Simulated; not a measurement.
# Cd8, LDA with spin-orbit coupling: a self-consistent calculation at fixed positions

Program: an electronic-structure code (development build), plane waves with its own PAW datasets. The cell is strained, with displaced atoms. It was generated, and needn't be a real material.

## Input

Lengths are in Å, energies in eV and positions fractional. Keys for the starting density, mixing and convergence are left out.

```yaml
crystal:
  lattice:
    - [3.115458, 5.192596, 0.046391]
    - [-2.947626, 5.095699, -0.014323]
    - [0.057249, 0.017458, 5.555607]
  atoms:
    - { symbol: Cd, position: [0.195023, 0.158144, 0.261286] }
    - { symbol: Cd, position: [0.142024, 0.685007, 0.237466] }
    - { symbol: Cd, position: [0.633616, 0.175666, 0.229173] }
    - { symbol: Cd, position: [0.670005, 0.646895, 0.270173] }
    - { symbol: Cd, position: [0.323628, 0.347582, 0.732077] }
    - { symbol: Cd, position: [0.356583, 0.817762, 0.757066] }
    - { symbol: Cd, position: [0.811377, 0.327203, 0.73902] }
    - { symbol: Cd, position: [0.861156, 0.797987, 0.76554] }
kpoints:
  mp_grid: { grid: [4, 4, 3], shift: [0.0, 0.0, 0.0] }
magnetization:
  noncollinear: true
  spin_orbit: true
scf:
  occupations: { method: fermi_dirac }
hamiltonian:
  pseudopotentials: { kind: paw_fr }
  xc: lda
basis:
  ecutwfc: 420
```

## Result

- Free energy: -64963.5536 eV per cell, -8120.4442 eV per atom (its zero depends on the PAW datasets)
- Energy extrapolated to zero smearing: -64963.5165 eV per cell
- Valence electrons: 160
- k-points at the start of the run: 26
- Spin: spinor wavefunctions, with every site's spin moment under 0.01 μB

Electrons near each atom are the smooth valence density's integral over a sphere (radii in Å: Cd 1.40). The spheres may overlap, only waves up to 11 Å⁻¹ are summed, and the values aren't ionic charges.

| Atom | Electrons |
|---|---|
| Cd 1 | 18.77 |
| Cd 2 | 18.76 |
| Cd 3 | 18.78 |
| Cd 4 | 18.76 |
| Cd 5 | 18.78 |
| Cd 6 | 18.76 |
| Cd 7 | 18.76 |
| Cd 8 | 18.77 |

Long-wave Fourier components of the smooth valence density, as its integral over the cell times exp(-iG·r), in electrons:

| h k l | d, Å | Re | Im |
|---|---|---|---|
| 0 0 1 | 5.555 | -0.48 | 0.13 |
| 1 0 0 | 5.296 | -4.00 | -1.48 |
| 0 1 0 | 5.149 | -5.78 | 2.53 |
| 1 1 0 | 5.142 | -1.65 | 2.99 |
| 1 0 1 | 3.873 | -0.97 | 3.05 |
| 0 1 -1 | 3.803 | 5.99 | 8.09 |
| 1 0 -1 | 3.794 | 2.77 | -0.92 |
| 1 1 1 | 3.784 | 3.06 | 9.70 |
| 1 1 -1 | 3.763 | 1.69 | 1.33 |
| 0 1 1 | 3.750 | 0.44 | -1.90 |
| 1 -1 0 | 3.030 | -0.29 | -13.5 |
| 2 1 0 | 3.026 | 0.88 | 12.0 |
| 1 2 0 | 2.943 | 0.35 | -1.07 |
| 0 0 2 | 2.777 | -99.9 | -1.29 |

This state isn't known to be the ground state.
